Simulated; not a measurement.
# Fe2B2S, PBEsol: a self-consistent calculation at fixed positions

Program: an electronic-structure code (development build), plane waves with its own PAW datasets. The cell is a known structure type with other elements put in, then strained and with its atoms displaced. It was generated, and needn't be a real material.

## Input

Lengths are in Å, energies in eV and positions fractional. Keys for the starting density, mixing and convergence are left out.

```yaml
crystal:
  lattice:
    - [-0.090429, 3.299731, -0.006584]
    - [3.26359, -0.090429, 0.051536]
    - [1.517939, 1.613421, -4.609924]
  atoms:
    - { symbol: Fe, position: [0.731011, 0.286777, 0.515896] }
    - { symbol: Fe, position: [0.193591, 0.735737, 0.532117] }
    - { symbol: B, position: [0.349857, 0.357878, 0.261512] }
    - { symbol: B, position: [0.634581, 0.568969, 0.759458] }
    - { symbol: S, position: [0.97828, 0.032791, 0.991754] }
kpoints:
  mp_grid: { grid: [6, 6, 4], shift: [0.5, 0.0, 0.5] }
magnetization:
  spin_polarized: false
scf:
  occupations: { method: fermi_dirac }
  lower_state_search: "off"
hamiltonian:
  pseudopotentials: { kind: paw }
  xc: pbesol
basis:
  ecutwfc: 420
```

## Result

- Free energy: -10083.5834 eV per cell, -2016.7167 eV per atom (its zero depends on the PAW datasets)
- Energy extrapolated to zero smearing: -10083.4947 eV per cell
- Valence electrons: 44
- k-points at the start of the run: 72
- Spin: not polarised

Electrons near each atom are the smooth valence density's integral over a sphere (radii in Å: Fe 1.40, B 1.15, S 1.32). The spheres may overlap, only waves up to 11 Å⁻¹ are summed, and the values aren't ionic charges.

| Atom | Electrons |
|---|---|
| Fe 1 | 17.09 |
| Fe 2 | 17.00 |
| B 3 | 2.90 |
| B 4 | 3.50 |
| S 5 | 5.14 |

Long-wave Fourier components of the smooth valence density, as its integral over the cell times exp(-iG·r), in electrons:

| h k l | d, Å | Re | Im |
|---|---|---|---|
| 0 0 1 | 4.631 | -23.1 | 4.34 |
| 1 0 1 | 3.108 | -1.16 | 0.37 |
| 0 1 0 | 3.104 | -3.34 | -0.75 |
| 1 0 0 | 3.103 | 3.58 | 0.97 |
| 0 1 1 | 3.045 | 3.44 | -1.26 |
| 1 -1 0 | 2.384 | -15.7 | -5.82 |
| 0 0 2 | 2.315 | 18.1 | -5.35 |
| 0 1 -1 | 2.276 | 6.30 | 0.37 |
| 1 1 1 | 2.256 | -15.6 | 0.03 |
| 1 0 2 | 2.256 | 2.67 | 0.15 |
| 1 0 -1 | 2.250 | -0.37 | -0.96 |
| 0 1 2 | 2.208 | 1.39 | 0.44 |
| 1 -1 1 | 2.141 | 18.7 | 3.18 |
| 1 -1 -1 | 2.099 | 16.1 | 8.09 |

This state isn't known to be the ground state.
